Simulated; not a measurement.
# MgPbF6Co2C2O6, PBE: a self-consistent calculation at fixed positions

Program: an electronic-structure code (development build), plane waves with its own PAW datasets. The cell is a stack of two films. It was generated, and needn't be a real material.

## Input

Lengths are in Å, energies in eV and positions fractional. Keys for the starting density, mixing and convergence are left out.

```yaml
crystal:
  lattice:
    - [5.415726, 0.003191, 0.012256]
    - [0.002984, 5.110642, 0.010357]
    - [0.01809, 0.016339, 8.098649]
  atoms:
    - { symbol: Mg, position: [0.002269, 0.902798, 0.154351] }
    - { symbol: Pb, position: [0.483375, 0.409826, 0.158906] }
    - { symbol: F, position: [0.84121, 0.891563, 0.400635] }
    - { symbol: F, position: [0.29455, 0.720586, 0.221554] }
    - { symbol: F, position: [0.821179, 0.587333, 0.077344] }
    - { symbol: F, position: [0.613108, 0.383292, 0.418059] }
    - { symbol: F, position: [0.684982, 0.077767, 0.070841] }
    - { symbol: F, position: [0.169801, 0.19494, 0.223339] }
    - { symbol: Co, position: [0.745634, 0.422599, 0.81563] }
    - { symbol: Co, position: [0.235004, 0.915502, 0.818252] }
    - { symbol: C, position: [0.649614, 0.933348, 0.610517] }
    - { symbol: C, position: [0.174365, 0.431612, 0.605242] }
    - { symbol: O, position: [0.405893, 0.292987, 0.910295] }
    - { symbol: O, position: [0.673515, 0.195356, 0.604966] }
    - { symbol: O, position: [0.56752, 0.782617, 0.729588] }
    - { symbol: O, position: [0.061246, 0.566975, 0.725204] }
    - { symbol: O, position: [0.166655, 0.148923, 0.612894] }
    - { symbol: O, position: [0.920116, 0.067693, 0.905368] }
kpoints:
  mp_grid: { grid: [4, 4, 3], shift: [0.0, 0.0, 0.5] }
magnetization:
  spin_polarized: false
scf:
  occupations: { method: fermi_dirac }
  lower_state_search: "off"
hamiltonian:
  pseudopotentials: { kind: paw }
  xc: pbe
basis:
  ecutwfc: 420
```

## Result

- Free energy: -32823.0974 eV per cell, -1823.5054 eV per atom (its zero depends on the PAW datasets)
- Energy extrapolated to zero smearing: -32822.9002 eV per cell
- Valence electrons: 144
- k-points at the start of the run: 26
- Spin: not polarised

Electrons near each atom are the smooth valence density's integral over a sphere (radii in Å: Mg 1.40, Pb 1.40, F 0.96, Co 1.39, C 1.06, O 0.95). The spheres may overlap, only waves up to 11 Å⁻¹ are summed, and the values aren't ionic charges.

| Atom | Electrons |
|---|---|
| Mg 1 | 9.87 |
| Pb 2 | 12.27 |
| F 3 | 6.59 |
| F 4 | 6.77 |
| F 5 | 6.72 |
| F 6 | 6.61 |
| F 7 | 6.72 |
| F 8 | 6.77 |
| Co 9 | 16.36 |
| Co 10 | 16.38 |
| C 11 | 4.56 |
| C 12 | 4.24 |
| O 13 | 5.51 |
| O 14 | 5.73 |
| O 15 | 5.83 |
| O 16 | 5.81 |
| O 17 | 5.60 |
| O 18 | 5.46 |

Long-wave Fourier components of the smooth valence density, as its integral over the cell times exp(-iG·r), in electrons:

| h k l | d, Å | Re | Im |
|---|---|---|---|
| 0 0 1 | 8.098 | 21.6 | 13.8 |
| 1 0 0 | 5.416 | -0.89 | 7.93 |
| 0 1 0 | 5.111 | 3.73 | -9.66 |
| 1 0 1 | 4.511 | -0.57 | 0.96 |
| 1 0 -1 | 4.492 | 3.48 | -2.35 |
| 0 1 1 | 4.330 | 1.83 | 1.93 |
| 0 1 -1 | 4.314 | -2.55 | -0.36 |
| 0 0 2 | 4.049 | -26.9 | -6.19 |
| 1 1 0 | 3.719 | 25.0 | -2.80 |
| 1 -1 0 | 3.715 | 7.78 | -26.6 |
| 1 1 1 | 3.388 | 34.3 | -10.0 |
| 1 -1 1 | 3.377 | 9.32 | -38.7 |
| 1 -1 -1 | 3.376 | -7.91 | 9.70 |
| 1 1 -1 | 3.372 | -14.3 | 1.04 |

This state isn't known to be the ground state.
